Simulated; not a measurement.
# CeCu2Si2, r2SCAN: a self-consistent calculation at fixed positions

Program: an electronic-structure code (development build), plane waves with its own PAW datasets. The cell is strained, with displaced atoms. It was generated, and needn't be a real material.

## Input

Lengths are in Å, energies in eV and positions fractional. Keys for the starting density, mixing and convergence are left out.

```yaml
crystal:
  lattice:
    - [0.006221, 4.12645, -0.000523]
    - [4.16063, 0.006221, -0.002583]
    - [2.086553, 2.066969, -4.95174]
  atoms:
    - { symbol: Ce, position: [0.967091, 0.981523, 0.975147] }
    - { symbol: Cu, position: [0.801126, 0.269853, 0.457186] }
    - { symbol: Cu, position: [0.280001, 0.718838, 0.493676] }
    - { symbol: Si, position: [0.393238, 0.416706, 0.272267] }
    - { symbol: Si, position: [0.623173, 0.656497, 0.732135] }
kpoints:
  mp_grid: { grid: [5, 5, 4], shift: [0.5, 0.0, 0.5] }
magnetization:
  spin_polarized: false
scf:
  occupations: { method: fermi_dirac }
  lower_state_search: "off"
hamiltonian:
  pseudopotentials: { kind: paw }
  xc: r2scan
basis:
  ecutwfc: 500
```

## Result

- Free energy: -21132.0719 eV per cell, -4226.4144 eV per atom (its zero depends on the PAW datasets)
- Energy extrapolated to zero smearing: -21131.9884 eV per cell
- Valence electrons: 58
- k-points at the start of the run: 50
- Spin: not polarised

Electrons near each atom are the smooth valence density's integral over a sphere (radii in Å: Ce 1.40, Cu 1.40, Si 1.40). The spheres may overlap, only waves up to 11 Å⁻¹ are summed, and the values aren't ionic charges.

| Atom | Electrons |
|---|---|
| Ce 1 | 9.32 |
| Cu 2 | 18.93 |
| Cu 3 | 19.05 |
| Si 4 | 3.86 |
| Si 5 | 3.50 |

Long-wave Fourier components of the smooth valence density, as its integral over the cell times exp(-iG·r), in electrons:

| h k l | d, Å | Re | Im |
|---|---|---|---|
| 0 0 1 | 4.950 | -26.1 | -3.94 |
| 0 1 1 | 3.837 | 5.47 | 2.61 |
| 0 1 0 | 3.834 | -1.44 | 1.23 |
| 1 0 1 | 3.809 | 5.40 | 2.29 |
| 1 0 0 | 3.808 | 5.49 | 0.95 |
| 1 1 1 | 2.934 | -23.1 | 3.25 |
| 1 -1 0 | 2.925 | -21.3 | 9.06 |
| 0 1 2 | 2.587 | 5.86 | 1.71 |
| 0 1 -1 | 2.584 | 11.6 | -1.22 |
| 1 0 2 | 2.578 | -0.38 | 1.32 |
| 1 0 -1 | 2.577 | -0.22 | 2.08 |
| 1 1 2 | 2.525 | 28.7 | 4.39 |
| 1 1 0 | 2.523 | 28.4 | -4.72 |
| 1 -1 -1 | 2.519 | 27.0 | -11.7 |

This state isn't known to be the ground state.
